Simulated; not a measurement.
# Sr2Zn4Cd, a composed functional: a self-consistent calculation at fixed positions

Program: an electronic-structure code (development build), plane waves with its own PAW datasets. The cell is a crystal's, with a point defect. It was generated, and needn't be a real material.

## Input

Lengths are in Å, energies in eV and positions fractional. Keys for the starting density, mixing and convergence are left out.

```yaml
crystal:
  lattice:
    - [-2.491761, 4.058249, 4.094304]
    - [4.997028, 0.007333, 0.000943]
    - [2.503723, 4.12216, -4.1507]
  atoms:
    - { symbol: Sr, position: [0.330118, 0.070462, 0.16366] }
    - { symbol: Sr, position: [0.67246, 0.897119, 0.803238] }
    - { symbol: Zn, position: [0.299703, 0.404674, 0.590211] }
    - { symbol: Zn, position: [0.874814, 0.316364, 0.208734] }
    - { symbol: Zn, position: [0.736604, 0.675161, 0.396883] }
    - { symbol: Zn, position: [0.135587, 0.63664, 0.805374] }
    - { symbol: Cd, position: [0.037752, 0.590053, 0.497769] }
kpoints:
  mp_grid: { grid: [2, 3, 2], shift: [0, 0, 0] }
magnetization:
  spin_polarized: false
scf:
  occupations: { method: fermi_dirac }
hamiltonian:
  pseudopotentials: { kind: paw }
  xc:
    exchange: pbe
    correlation: pbe
    exx: { coeff: 0.141, omega: 0.288 }
basis:
  ecutwfc: 420
```

## Result

The hybrid ran on the mesh above. Its free energy and density were then corrected to a 3×4×3 mesh, by adding the change that a PBE run showed between the two meshes.

- Free energy: -28618.9042 eV per cell, -4088.4149 eV per atom (its zero depends on the PAW datasets)
- Valence electrons: 88
- k-points at the start of the run: 8
- Spin: not polarised

Electrons near each atom are the smooth valence density's integral over a sphere (radii in Å: Sr 1.40, Zn 1.40, Cd 1.40). The spheres may overlap, only waves up to 11 Å⁻¹ are summed, and the values aren't ionic charges.

| Atom | Electrons |
|---|---|
| Sr 1 | 8.07 |
| Sr 2 | 8.01 |
| Zn 3 | 11.61 |
| Zn 4 | 11.13 |
| Zn 5 | 11.70 |
| Zn 6 | 11.79 |
| Cd 7 | 19.93 |

Long-wave Fourier components of the smooth valence density, as its integral over the cell times exp(-iG·r), in electrons:

| h k l | d, Å | Re | Im |
|---|---|---|---|
| 0 0 1 | 5.847 | -22.5 | -0.59 |
| 1 0 0 | 5.768 | 20.4 | -4.12 |
| 0 1 0 | 4.274 | -25.9 | 11.5 |
| 1 -1 -1 | 4.273 | 9.24 | 2.95 |
| 0 1 1 | 4.270 | 12.2 | -14.8 |
| 1 -1 0 | 4.259 | -16.9 | 0.52 |
| 1 0 -1 | 4.123 | -25.4 | 4.21 |
| 1 0 1 | 4.090 | 3.79 | -0.08 |
| 1 -1 -2 | 2.976 | 2.59 | -7.31 |
| 0 1 -1 | 2.973 | 31.1 | -5.84 |
| 0 1 2 | 2.969 | -35.7 | 6.86 |
| 1 -1 1 | 2.962 | -13.8 | 2.05 |
| 1 1 0 | 2.956 | -22.1 | 13.0 |
| 2 -1 -1 | 2.951 | -1.66 | 1.88 |

This state isn't known to be the ground state.
